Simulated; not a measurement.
# PrRbTe2, PBE: a self-consistent calculation at fixed positions

Program: an electronic-structure code (development build), plane waves with its own PAW datasets. The cell is a known structure type with other elements put in, then strained and with its atoms displaced. It was generated, and needn't be a real material.

## Input

Lengths are in Å, energies in eV and positions fractional. Keys for the starting density, mixing and convergence are left out.

```yaml
crystal:
  lattice:
    - [4.557748, -0.041191, 0.024985]
    - [-2.314547, 3.987499, 0.041116]
    - [0.067981, -2.535094, 8.130766]
  atoms:
    - { symbol: Pr, position: [0.964218, 0.99174, 0.990364] }
    - { symbol: Rb, position: [0.522724, 0.043783, 0.514905] }
    - { symbol: Te, position: [0.275822, 0.573532, 0.772615] }
    - { symbol: Te, position: [0.789501, 0.497042, 0.202319] }
kpoints:
  mp_grid: { grid: [5, 5, 3], shift: [0.0, 0.5, 0.5] }
magnetization:
  spin_polarized: false
scf:
  occupations: { method: fermi_dirac }
  lower_state_search: "off"
hamiltonian:
  pseudopotentials: { kind: paw }
  xc: pbe
basis:
  ecutwfc: 420
```

## Result

- Free energy: -24166.4175 eV per cell, -6041.6044 eV per atom (its zero depends on the PAW datasets)
- Energy extrapolated to zero smearing: -24166.1499 eV per cell
- Valence electrons: 54
- k-points at the start of the run: 38
- Spin: not polarised

Electrons near each atom are the smooth valence density's integral over a sphere (radii in Å: Pr 1.40, Rb 1.40, Te 1.40). The spheres may overlap, only waves up to 11 Å⁻¹ are summed, and the values aren't ionic charges.

| Atom | Electrons |
|---|---|
| Pr 1 | 10.39 |
| Rb 2 | 7.50 |
| Te 3 | 14.26 |
| Te 4 | 14.23 |

Long-wave Fourier components of the smooth valence density, as its integral over the cell times exp(-iG·r), in electrons:

| h k l | d, Å | Re | Im |
|---|---|---|---|
| 0 0 1 | 8.164 | 9.92 | 1.92 |
| 0 0 2 | 4.082 | -7.73 | -3.46 |
| 1 -1 0 | 3.933 | -4.49 | 0.49 |
| 0 1 -1 | 3.898 | 2.57 | 0.82 |
| 1 0 0 | 3.885 | 2.86 | 2.27 |
| 0 1 0 | 3.803 | -8.92 | 3.77 |
| 1 -1 1 | 3.783 | -9.95 | -0.23 |
| 1 0 -1 | 3.709 | -8.27 | 6.98 |
| 1 -1 -1 | 3.344 | 29.0 | 0.65 |
| 1 0 1 | 3.337 | 30.9 | -1.86 |
| 0 1 -2 | 3.288 | 29.5 | -8.26 |
| 0 1 1 | 3.124 | -6.82 | 3.50 |
| 1 -1 2 | 3.084 | -1.77 | 1.40 |
| 1 0 -2 | 3.027 | -6.83 | 3.60 |

This state isn't known to be the ground state.
